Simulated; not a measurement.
# HCu, r2SCAN: a self-consistent calculation at fixed positions

Program: an electronic-structure code (development build), plane waves with its own PAW datasets. The cell is a known structure type with other elements put in, at an estimated volume. It was generated, and needn't be a real material.

## Input

Lengths are in Å, energies in eV and positions fractional. Keys for the starting density, mixing and convergence are left out.

```yaml
crystal:
  lattice:
    - [-2.19101227, 2.22453818, 0.0]
    - [2.19101227, 0.0, 2.39137877]
    - [2.19101227, 2.22453818, 0.0]
  atoms:
    - { symbol: H, position: [0.0, 0.0, 0.0] }
    - { symbol: Cu, position: [0.5, 0.0, 0.5] }
kpoints:
  mp_grid: { grid: [7, 7, 7], shift: [0.0, 0.0, 0.0] }
magnetization:
  spin_polarized: false
scf:
  occupations: { method: gaussian, width: 0.2503 }
  lower_state_search: "off"
hamiltonian:
  pseudopotentials: { kind: paw }
  xc: r2scan
basis:
  ecutwfc: 500
```

## Result

- Free energy: -6645.7072 eV per cell, -3322.8536 eV per atom (its zero depends on the PAW datasets)
- Energy extrapolated to zero smearing: -6645.7038 eV per cell
- Valence electrons: 20
- k-points at the start of the run: 64
- Spin: not polarised

Electrons near each atom are the smooth valence density's integral over a sphere (radii in Å: H 0.66, Cu 1.40). The spheres may overlap, only waves up to 11 Å⁻¹ are summed, and the values aren't ionic charges.

| Atom | Electrons |
|---|---|
| H 1 | 0.56 |
| Cu 2 | 18.08 |

Long-wave Fourier components of the smooth valence density, as the integral over the cell of the density times exp(-iG·r), in electrons:

| h k l | d, Å | Re | Im |
|---|---|---|---|
| 0 0 1 | 2.614 | -13.0 | 0.00 |
| 0 1 1 | 2.614 | -13.0 | 0.00 |
| 1 0 0 | 2.614 | -13.0 | 0.00 |
| 1 -1 0 | 2.614 | -13.0 | 0.00 |
| 0 1 0 | 2.391 | 13.5 | 0.00 |
| 1 0 1 | 2.224 | 12.9 | 0.00 |
| 1 -1 -1 | 2.191 | 12.7 | 0.00 |
| 1 1 1 | 1.629 | 9.82 | 0.00 |
| 1 -1 1 | 1.629 | 9.82 | 0.00 |
| 1 0 -1 | 1.615 | 9.73 | 0.00 |
| 1 -2 -1 | 1.615 | 9.73 | 0.00 |
| 0 1 2 | 1.561 | 9.38 | 0.00 |
| 2 -1 0 | 1.561 | 9.38 | 0.00 |
| 0 1 -1 | 1.420 | -7.97 | 0.00 |

This state isn't known to be the ground state.
